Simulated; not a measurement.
# ZnWCl6Sr2, PBE: a self-consistent calculation at fixed positions

Program: an electronic-structure code (development build), plane waves with its own PAW datasets. The cell is a known structure type with other elements put in, at an estimated volume. It was generated, and needn't be a real material.

## Input

Lengths are in Å, energies in eV and positions fractional. Keys for the starting density, mixing and convergence are left out.

```yaml
crystal:
  lattice:
    - [0.0, 4.842199, 4.842199]
    - [4.842199, 0.0, 4.842199]
    - [4.842199, 4.842199, 0.0]
  atoms:
    - { symbol: Zn, position: [0.5, 0.5, 0.5] }
    - { symbol: W, position: [0.0, 0.0, 0.0] }
    - { symbol: Cl, position: [0.725, 0.275, 0.275] }
    - { symbol: Cl, position: [0.275, 0.725, 0.275] }
    - { symbol: Cl, position: [0.275, 0.725, 0.725] }
    - { symbol: Cl, position: [0.725, 0.275, 0.725] }
    - { symbol: Cl, position: [0.275, 0.275, 0.725] }
    - { symbol: Cl, position: [0.725, 0.725, 0.275] }
    - { symbol: Sr, position: [0.25, 0.25, 0.25] }
    - { symbol: Sr, position: [0.75, 0.75, 0.75] }
kpoints:
  mp_grid: { grid: [3, 3, 3], shift: [0.0, 0.0, 0.0] }
magnetization:
  spin_polarized: false
scf:
  occupations: { method: fermi_dirac, width: 0.0247 }
  lower_state_search: "off"
hamiltonian:
  pseudopotentials: { kind: paw }
  xc: pbe
basis:
  ecutwfc: 420
```

## Result

- Free energy: -27274.4524 eV per cell, -2727.4452 eV per atom (its zero depends on the PAW datasets)
- Energy extrapolated to zero smearing: -27274.4349 eV per cell
- Valence electrons: 88
- k-points at the start of the run: 4
- Spin: not polarised

Electrons near each atom are the smooth valence density's integral over a sphere (radii in Å: Zn 1.40, W 1.40, Cl 1.28, Sr 1.40). The spheres may overlap, only waves up to 11 Å⁻¹ are summed, and the values aren't ionic charges.

| Atom | Electrons |
|---|---|
| Zn 1 | 12.43 |
| W 2 | 12.27 |
| Cl 3 | 6.35 |
| Cl 4 | 6.35 |
| Cl 5 | 6.35 |
| Cl 6 | 6.35 |
| Cl 7 | 6.35 |
| Cl 8 | 6.35 |
| Sr 9 | 7.89 |
| Sr 10 | 7.89 |

Long-wave Fourier components of the smooth valence density, as its integral over the cell times exp(-iG·r), in electrons:

| h k l | d, Å | Re | Im |
|---|---|---|---|
| 0 0 1 | 5.591 | -4.43 | 0.00 |
| 0 1 0 | 5.591 | -4.43 | 0.00 |
| 1 0 0 | 5.591 | -4.43 | 0.00 |
| 1 1 1 | 5.591 | -4.43 | 0.00 |
| 0 1 1 | 4.842 | 18.7 | 0.00 |
| 1 0 1 | 4.842 | 18.7 | 0.00 |
| 1 1 0 | 4.842 | 18.7 | 0.00 |
| 0 1 -1 | 3.424 | 20.4 | 0.00 |
| 1 0 -1 | 3.424 | 20.4 | 0.00 |
| 1 1 2 | 3.424 | 20.4 | 0.00 |
| 1 2 1 | 3.424 | 20.4 | 0.00 |
| 1 -1 0 | 3.424 | 20.4 | 0.00 |
| 2 1 1 | 3.424 | 20.4 | 0.00 |
| 0 1 2 | 2.920 | -0.16 | 0.00 |

This state isn't known to be the ground state.
